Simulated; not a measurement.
# NaBr6YK2, r2SCAN: a self-consistent calculation at fixed positions

Program: an electronic-structure code (development build), plane waves with its own PAW datasets. The cell is a known structure type with other elements put in, at an estimated volume, with no exact symmetry. It was generated, and needn't be a real material.

## Input

Lengths are in Å, energies in eV and positions fractional. Keys for the starting density, mixing and convergence are left out.

```yaml
crystal:
  lattice:
    - [0.32896435, 5.11254782, 5.7994242]
    - [5.89796897, 0.01835038, 6.11003817]
    - [5.92251616, 5.44770796, -0.00619681]
  atoms:
    - { symbol: Na, position: [0.511548, 0.508662, 0.479613] }
    - { symbol: Br, position: [0.759443, 0.260151, 0.242429] }
    - { symbol: Br, position: [0.247462, 0.759605, 0.246644] }
    - { symbol: Br, position: [0.25169, 0.738279, 0.766624] }
    - { symbol: Br, position: [0.758465, 0.249621, 0.751821] }
    - { symbol: Br, position: [0.256437, 0.245885, 0.751335] }
    - { symbol: Br, position: [0.761613, 0.758506, 0.250691] }
    - { symbol: "Y", position: [0.972007, 0.00853, 0.004476] }
    - { symbol: K, position: [0.259514, 0.261735, 0.239859] }
    - { symbol: K, position: [0.742038, 0.765841, 0.755008] }
kpoints:
  mp_grid: { grid: [3, 3, 3], shift: [0.0, 0.0, 0.0] }
magnetization:
  spin_polarized: false
scf:
  occupations: { method: gaussian, width: 0.0157 }
  lower_state_search: "off"
hamiltonian:
  pseudopotentials: { kind: paw }
  xc: r2scan
basis:
  ecutwfc: 500
```

## Result

- Free energy: -25209.6967 eV per cell, -2520.9697 eV per atom (its zero depends on the PAW datasets)
- Energy extrapolated to zero smearing: -25209.6967 eV per cell
- Valence electrons: 80
- k-points at the start of the run: 14
- Spin: not polarised

Electrons near each atom are the smooth valence density's integral over a sphere (radii in Å: Na 1.40, Br 1.40, Y 1.40, K 1.40). The spheres may overlap, only waves up to 11 Å⁻¹ are summed, and the values aren't ionic charges.

| Atom | Electrons |
|---|---|
| Na 1 | 8.31 |
| Br 2 | 6.13 |
| Br 3 | 6.18 |
| Br 4 | 6.11 |
| Br 5 | 6.23 |
| Br 6 | 6.09 |
| Br 7 | 6.13 |
| Y 8 | 8.81 |
| K 9 | 7.76 |
| K 10 | 7.76 |

Long-wave Fourier components of the smooth valence density, as its integral over the cell times exp(-iG·r), in electrons:

| h k l | d, Å | Re | Im |
|---|---|---|---|
| 0 0 1 | 6.667 | 2.68 | -1.27 |
| 1 1 1 | 6.626 | 1.28 | 0.66 |
| 0 1 0 | 6.581 | 0.95 | -0.04 |
| 1 0 0 | 6.132 | 0.52 | 1.91 |
| 1 1 0 | 5.944 | 13.2 | 1.30 |
| 0 1 1 | 5.730 | 13.1 | 0.70 |
| 1 0 1 | 5.256 | 12.5 | 0.27 |
| 1 2 1 | 4.243 | 17.7 | -1.48 |
| 0 1 -1 | 4.058 | 17.4 | -2.14 |
| 1 0 -1 | 4.017 | 17.3 | -0.03 |
| 1 1 2 | 4.008 | 17.5 | 1.07 |
| 2 1 1 | 3.827 | 17.2 | 1.16 |
| 1 -1 0 | 3.751 | 17.1 | 2.22 |
| 1 2 0 | 3.623 | -2.20 | 1.74 |

This state isn't known to be the ground state.
